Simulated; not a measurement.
# Fe6Pd2, PBE: a self-consistent calculation at fixed positions

Program: an electronic-structure code (development build), plane waves with its own PAW datasets. The cell is strained, with displaced atoms. It was generated, and needn't be a real material.

## Input

Lengths are in Å, energies in eV and positions fractional. Keys for the starting density, mixing and convergence are left out.

```yaml
crystal:
  lattice:
    - [3.844369, -0.008879, -3.910573]
    - [-0.018488, 3.823929, -0.00961]
    - [3.71025, -0.028098, 3.776454]
  atoms:
    - { symbol: Fe, position: [0.260891, 0.526898, 0.745911] }
    - { symbol: Fe, position: [0.749771, 0.474035, 0.265048] }
    - { symbol: Fe, position: [0.978041, 0.988083, 0.508139] }
    - { symbol: Fe, position: [0.475462, 0.038048, 0.983156] }
    - { symbol: Fe, position: [0.258469, 0.51347, 0.261475] }
    - { symbol: Fe, position: [0.726899, 0.497996, 0.756136] }
    - { symbol: Pd, position: [0.018453, 0.985034, 0.019502] }
    - { symbol: Pd, position: [0.500162, 0.954441, 0.510886] }
kpoints:
  mp_grid: { grid: [4, 5, 4], shift: [0.5, 0.0, 0.0] }
magnetization:
  spin_polarized: false
scf:
  occupations: { method: fermi_dirac }
  lower_state_search: "off"
hamiltonian:
  pseudopotentials: { kind: paw }
  xc: pbe
basis:
  ecutwfc: 420
```

## Result

- Free energy: -40823.7820 eV per cell, -5102.9728 eV per atom (its zero depends on the PAW datasets)
- Energy extrapolated to zero smearing: -40823.4398 eV per cell
- Valence electrons: 132
- k-points at the start of the run: 40
- Spin: not polarised

Electrons near each atom are the smooth valence density's integral over a sphere (radii in Å: Fe 1.40, Pd 1.40). The spheres may overlap, only waves up to 11 Å⁻¹ are summed, and the values aren't ionic charges.

| Atom | Electrons |
|---|---|
| Fe 1 | 15.68 |
| Fe 2 | 15.54 |
| Fe 3 | 15.55 |
| Fe 4 | 15.66 |
| Fe 5 | 15.61 |
| Fe 6 | 15.59 |
| Pd 7 | 17.35 |
| Pd 8 | 17.48 |

Long-wave Fourier components of the smooth valence density, as the integral over the cell of the density times exp(-iG·r), in electrons:

| h k l | d, Å | Re | Im |
|---|---|---|---|
| 1 0 0 | 5.483 | -3.89 | -2.12 |
| 0 0 1 | 5.293 | -2.31 | 1.48 |
| 1 0 -1 | 3.842 | 1.62 | 0.54 |
| 0 1 0 | 3.824 | 0.88 | 4.04 |
| 1 0 1 | 3.775 | 1.61 | -10.1 |
| 1 -1 0 | 3.141 | -0.76 | -2.67 |
| 1 1 0 | 3.131 | 8.42 | -0.30 |
| 0 1 -1 | 3.115 | 4.39 | -6.86 |
| 0 1 1 | 3.084 | -0.75 | -4.78 |
| 2 0 0 | 2.741 | -0.70 | 3.25 |
| 1 1 -1 | 2.717 | -0.81 | 2.57 |
| 1 -1 -1 | 2.703 | 0.18 | -10.3 |
| 1 -1 1 | 2.700 | 0.25 | -10.5 |
| 1 1 1 | 2.673 | -0.51 | -0.64 |

This state isn't known to be the ground state. Spin polarisation was switched off, and a magnetic state may lie much lower.
